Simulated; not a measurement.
# F12Ti4, PBE +U: a self-consistent calculation at fixed positions

Program: an electronic-structure code (development build), plane waves with its own PAW datasets. The cell matches entry 1540115 of the Crystallography Open Database, at 0.998 times its volume per atom.

## Input

Lengths are in Å, energies in eV and positions fractional. Keys for the starting density, mixing and convergence are left out.

```yaml
crystal:
  lattice:
    - [2.71522486, -1.56764285, 9.08913253]
    - [-2.71522486, 1.56763286, 4.54456626]
    - [2.71522486, 4.70290858, 0.0]
  atoms:
    - { symbol: F, position: [0.03015, 0.6897, 0.78015], spin: 0.0 }
    - { symbol: F, position: [0.53015, 0.6897, 0.28015], spin: 0.0 }
    - { symbol: F, position: [0.46985, 0.8103, 0.78015], spin: 0.0 }
    - { symbol: F, position: [0.96985, 0.8103, 0.28015], spin: 0.0 }
    - { symbol: F, position: [0.25, 0.25, 0.4397], spin: 0.0 }
    - { symbol: F, position: [0.75, 0.25, 0.9397], spin: 0.0 }
    - { symbol: F, position: [0.46985, 0.3103, 0.71985], spin: 0.0 }
    - { symbol: F, position: [0.96985, 0.3103, 0.21985], spin: 0.0 }
    - { symbol: F, position: [0.03015, 0.1897, 0.71985], spin: 0.0 }
    - { symbol: F, position: [0.53015, 0.1897, 0.21985], spin: 0.0 }
    - { symbol: F, position: [0.25, 0.75, 0.0603], spin: 0.0 }
    - { symbol: F, position: [0.75, 0.75, 0.5603], spin: 0.0 }
    - { symbol: Ti, position: [0.0, 0.0, 0.0], spin: 0.7 }
    - { symbol: Ti, position: [0.5, 0.0, 0.5], spin: 0.7 }
    - { symbol: Ti, position: [0.0, 0.5, 0.5], spin: 0.7 }
    - { symbol: Ti, position: [0.5, 0.5, 0.0], spin: 0.7 }
  symmetry: { detect: false, time_reversal: true }
kpoints:
  mp_grid: { grid: [3, 4, 4], shift: [0.0, 0.0, 0.0] }
magnetization:
  spin_polarized: true
scf:
  occupations: { method: fermi_dirac, width: 0.0897 }
hamiltonian:
  pseudopotentials: { kind: paw }
  xc: pbe
  hubbard:
    projectors: all-electron-ortho-atomic
    sites: [{ species: Ti, l: d, u_eff: 4.38 }]
basis:
  ecutwfc: 420
```

## Result

- Free energy: -19709.4821 eV per cell, -1231.8426 eV per atom (its zero depends on the PAW datasets)
- Energy extrapolated to zero smearing: -19709.4821 eV per cell
- Valence electrons: 132
- k-points at the start of the run: 26
- Spin: collinear
- Total spin moment of the cell: about 4.0 μB

Electrons near each atom are the smooth valence density's integral over a sphere (radii in Å: F 0.96, Ti 1.40). The spheres may overlap, only waves up to 11 Å⁻¹ are summed, and the values aren't ionic charges. The spin moments are the program's own, from other spheres that don't overlap.

| Atom | Electrons | Spin moment, μB |
|---|---|---|
| F 1 | 6.78 | 0.00 |
| F 2 | 6.78 | 0.00 |
| F 3 | 6.78 | 0.00 |
| F 4 | 6.78 | 0.00 |
| F 5 | 6.78 | 0.01 |
| F 6 | 6.78 | 0.01 |
| F 7 | 6.78 | 0.00 |
| F 8 | 6.78 | 0.00 |
| F 9 | 6.78 | 0.00 |
| F 10 | 6.78 | 0.00 |
| F 11 | 6.78 | 0.01 |
| F 12 | 6.78 | 0.01 |
| Ti 13 | 11.50 | 0.72 |
| Ti 14 | 11.50 | 0.72 |
| Ti 15 | 11.50 | 0.72 |
| Ti 16 | 11.50 | 0.72 |

Long-wave Fourier components of the smooth valence density, as its integral over the cell times exp(-iG·r), in electrons:

| h k l | d, Å | Re | Im |
|---|---|---|---|
| 1 0 -1 | 4.446 | -0.07 | 0.00 |
| 1 0 1 | 4.446 | 0.07 | 0.00 |
| 2 0 0 | 3.871 | 54.2 | 0.00 |
| 1 1 -1 | 3.871 | 54.3 | 0.00 |
| 1 1 1 | 3.871 | 54.3 | 0.00 |
| 3 1 -1 | 2.760 | 8.89 | 0.00 |
| 3 1 1 | 2.760 | 8.89 | 0.00 |
| 2 2 0 | 2.760 | 8.78 | 0.00 |
| 0 0 2 | 2.715 | 2.86 | 0.00 |
| 1 -1 -1 | 2.715 | 2.67 | 0.00 |
| 1 -1 1 | 2.715 | 2.67 | 0.00 |
| 3 2 -1 | 2.359 | -0.38 | 0.00 |
| 3 2 1 | 2.359 | 0.38 | 0.00 |
| 2 1 -2 | 2.331 | 26.1 | 0.00 |

This state isn't known to be the ground state.
